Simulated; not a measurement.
# Tm4As4, a composed functional: a self-consistent calculation at fixed positions

Program: an electronic-structure code (development build), plane waves with its own PAW datasets. The cell is disordered. It was generated, and needn't be a real material.

## Input

Lengths are in Å, energies in eV and positions fractional. Keys for the starting density, mixing and convergence are left out.

```yaml
crystal:
  lattice:
    - [5.196492, -0.210721, -1.33316]
    - [0.409251, 5.719511, -1.943607]
    - [0.171156, 4.496768, 5.02012]
  atoms:
    - { symbol: Tm, position: [0.479493, 0.488497, 0.093511] }
    - { symbol: Tm, position: [0.068049, 0.325083, 0.403809] }
    - { symbol: Tm, position: [0.952416, 0.883743, 0.002873] }
    - { symbol: Tm, position: [0.57828, 0.488247, 0.619624] }
    - { symbol: As, position: [0.404764, 0.001756, 0.823518] }
    - { symbol: As, position: [0.11919, 0.340789, 0.828922] }
    - { symbol: As, position: [0.450025, 0.92967, 0.213267] }
    - { symbol: As, position: [0.092597, 0.82876, 0.455327] }
kpoints:
  mp_grid: { grid: [4, 4, 3], shift: [0.5, 0.5, 0.5] }
magnetization:
  spin_polarized: false
scf:
  occupations: { method: fermi_dirac }
  lower_state_search: "off"
hamiltonian:
  pseudopotentials: { kind: paw }
  xc: { exchange: { rpw86: 0.81, pbe: 0.19 }, correlation: pbe }
basis:
  ecutwfc: 420
```

## Result

- Free energy: -71398.9262 eV per cell, -8924.8658 eV per atom (its zero depends on the PAW datasets)
- Energy extrapolated to zero smearing: -71398.2563 eV per cell
- Valence electrons: 152
- k-points at the start of the run: 24
- Spin: not polarised

Electrons near each atom are the smooth valence density's integral over a sphere (radii in Å: Tm 1.40, As 1.40). The spheres may overlap, only waves up to 11 Å⁻¹ are summed, and the values aren't ionic charges.

| Atom | Electrons |
|---|---|
| Tm 1 | 21.00 |
| Tm 2 | 20.99 |
| Tm 3 | 21.00 |
| Tm 4 | 20.97 |
| As 5 | 14.32 |
| As 6 | 14.23 |
| As 7 | 14.15 |
| As 8 | 14.02 |

Long-wave Fourier components of the smooth valence density, as its integral over the cell times exp(-iG·r), in electrons:

| h k l | d, Å | Re | Im |
|---|---|---|---|
| 0 0 1 | 6.003 | 8.16 | -2.38 |
| 0 1 0 | 5.455 | -9.99 | -1.37 |
| 0 1 1 | 5.304 | 28.2 | 7.30 |
| 1 0 0 | 5.167 | -2.81 | -22.8 |
| 1 0 -1 | 4.515 | -8.59 | 5.74 |
| 1 1 0 | 4.195 | 10.3 | -11.6 |
| 1 -1 -1 | 3.751 | 4.54 | -5.52 |
| 1 1 1 | 3.654 | 4.90 | 17.0 |
| 1 0 1 | 3.506 | -14.5 | -1.58 |
| 1 -1 0 | 3.424 | 26.9 | -3.15 |
| 0 1 -1 | 3.387 | 9.13 | 15.4 |
| 0 1 2 | 3.280 | 11.0 | 40.4 |
| 1 1 -1 | 3.257 | -0.82 | 23.3 |
| 0 2 1 | 3.008 | 29.4 | 11.3 |

This state isn't known to be the ground state.
